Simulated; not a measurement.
# Ta2S4Sn2, r2SCAN: a self-consistent calculation at fixed positions

Program: an electronic-structure code (development build), plane waves with its own PAW datasets. The cell is strained, with displaced atoms. It was generated, and needn't be a real material.

## Input

Lengths are in Å, energies in eV and positions fractional. Keys for the starting density, mixing and convergence are left out.

```yaml
crystal:
  lattice:
    - [1.622628, 2.829202, 0.088231]
    - [-1.767274, 2.912714, 0.092752]
    - [-0.023848, 0.551091, 17.917045]
  atoms:
    - { symbol: Ta, position: [0.329317, 0.426176, 0.2448] }
    - { symbol: Ta, position: [0.695064, 0.705175, 0.764721] }
    - { symbol: S, position: [0.959426, 0.040358, 0.159522] }
    - { symbol: S, position: [0.010387, 0.908528, 0.667528] }
    - { symbol: S, position: [0.894456, 0.15338, 0.343726] }
    - { symbol: S, position: [0.021239, 0.006011, 0.836312] }
    - { symbol: Sn, position: [0.926225, 0.053873, 0.999379] }
    - { symbol: Sn, position: [0.027649, 0.987359, 0.497004] }
kpoints:
  mp_grid: { grid: [6, 6, 1], shift: [0.5, 0.5, 0.0] }
magnetization:
  spin_polarized: false
scf:
  occupations: { method: cold, width: 0.1723 }
  lower_state_search: "off"
hamiltonian:
  pseudopotentials: { kind: paw }
  xc: r2scan
basis:
  ecutwfc: 500
```

## Result

- Free energy: -35593.9661 eV per cell, -4449.2458 eV per atom (its zero depends on the PAW datasets)
- Energy extrapolated to zero smearing: -35593.9711 eV per cell
- Valence electrons: 78
- k-points at the start of the run: 18
- Spin: not polarised

Electrons near each atom are the smooth valence density's integral over a sphere (radii in Å: Ta 1.40, S 1.32, Sn 1.40). The spheres may overlap, only waves up to 11 Å⁻¹ are summed, and the values aren't ionic charges.

| Atom | Electrons |
|---|---|
| Ta 1 | 11.25 |
| Ta 2 | 11.64 |
| S 3 | 5.59 |
| S 4 | 5.49 |
| S 5 | 5.41 |
| S 6 | 5.83 |
| Sn 7 | 12.05 |
| Sn 8 | 12.04 |

Long-wave Fourier components of the smooth valence density, as the integral over the cell of the density times exp(-iG·r), in electrons:

| h k l | d, Å | Re | Im |
|---|---|---|---|
| 0 0 1 | 17.891 | 1.61 | 0.05 |
| 0 0 2 | 8.945 | -7.39 | 2.20 |
| 0 0 3 | 5.964 | -3.90 | -1.59 |
| 0 0 4 | 4.473 | 28.9 | -0.74 |
| 0 0 5 | 3.578 | 4.80 | -0.78 |
| 0 0 6 | 2.982 | 14.6 | 2.60 |
| 0 1 0 | 2.981 | 16.7 | -0.09 |
| 0 1 1 | 2.956 | -12.5 | 1.93 |
| 0 1 -1 | 2.925 | 12.3 | -7.24 |
| 1 1 0 | 2.864 | 19.8 | 2.88 |
| 0 1 2 | 2.856 | 19.6 | -4.76 |
| 1 1 1 | 2.856 | 8.17 | -4.20 |
| 1 0 0 | 2.854 | 18.4 | 4.18 |
| 1 0 1 | 2.832 | -9.64 | 5.87 |

This state isn't known to be the ground state.
